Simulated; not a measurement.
# PdCs2I6, PBEsol: a self-consistent calculation at fixed positions

Program: an electronic-structure code (development build), plane waves with its own PAW datasets. The cell is a known structure type with other elements put in, then strained and with its atoms displaced. It was generated, and needn't be a real material.

## Input

Lengths are in Å, energies in eV and positions fractional. Keys for the starting density, mixing and convergence are left out.

```yaml
crystal:
  lattice:
    - [-0.194211, 5.349335, 5.461727]
    - [5.015477, -0.03698, 5.304497]
    - [5.05503, 5.231657, -0.076533]
  atoms:
    - { symbol: Pd, position: [0.025543, 0.996783, 0.992455] }
    - { symbol: Cs, position: [0.267021, 0.258401, 0.247988] }
    - { symbol: Cs, position: [0.781166, 0.71692, 0.746609] }
    - { symbol: I, position: [0.748512, 0.227334, 0.262224] }
    - { symbol: I, position: [0.257391, 0.761219, 0.237614] }
    - { symbol: I, position: [0.250383, 0.741654, 0.754059] }
    - { symbol: I, position: [0.745621, 0.252997, 0.740064] }
    - { symbol: I, position: [0.253344, 0.244488, 0.743562] }
    - { symbol: I, position: [0.753001, 0.749947, 0.256638] }
kpoints:
  mp_grid: { grid: [3, 3, 3], shift: [0.5, 0.5, 0.0] }
magnetization:
  spin_polarized: false
scf:
  occupations: { method: cold, width: 0.0573 }
hamiltonian:
  pseudopotentials: { kind: paw }
  xc: pbesol
basis:
  ecutwfc: 420
```

## Result

- Free energy: -62678.2343 eV per cell, -6964.2483 eV per atom (its zero depends on the PAW datasets)
- Energy extrapolated to zero smearing: -62678.2340 eV per cell
- Valence electrons: 138
- k-points at the start of the run: 14
- Spin: not polarised

Electrons near each atom are the smooth valence density's integral over a sphere (radii in Å: Pd 1.40, Cs 1.40, I 1.40). The spheres may overlap, only waves up to 11 Å⁻¹ are summed, and the values aren't ionic charges.

| Atom | Electrons |
|---|---|
| Pd 1 | 17.49 |
| Cs 2 | 6.70 |
| Cs 3 | 6.71 |
| I 4 | 15.12 |
| I 5 | 15.13 |
| I 6 | 15.13 |
| I 7 | 15.07 |
| I 8 | 15.13 |
| I 9 | 15.08 |

Long-wave Fourier components of the smooth valence density, as its integral over the cell times exp(-iG·r), in electrons:

| h k l | d, Å | Re | Im |
|---|---|---|---|
| 1 0 0 | 6.282 | 15.2 | -2.60 |
| 0 0 1 | 6.098 | 14.2 | 0.80 |
| 0 1 0 | 6.040 | 16.8 | 0.29 |
| 1 1 1 | 5.977 | 17.8 | -1.50 |
| 1 1 0 | 5.417 | 31.0 | 0.13 |
| 1 0 1 | 5.307 | 31.3 | -3.74 |
| 0 1 1 | 5.127 | 31.2 | -0.19 |
| 2 1 1 | 3.818 | -2.51 | -3.56 |
| 1 0 -1 | 3.808 | -2.42 | -7.03 |
| 0 1 -1 | 3.764 | -2.28 | 5.97 |
| 1 -1 0 | 3.742 | -2.49 | -3.83 |
| 1 2 1 | 3.644 | -2.11 | -5.24 |
| 1 1 2 | 3.635 | -2.24 | -2.99 |
| 2 1 0 | 3.307 | 8.48 | -3.72 |

This state isn't known to be the ground state.
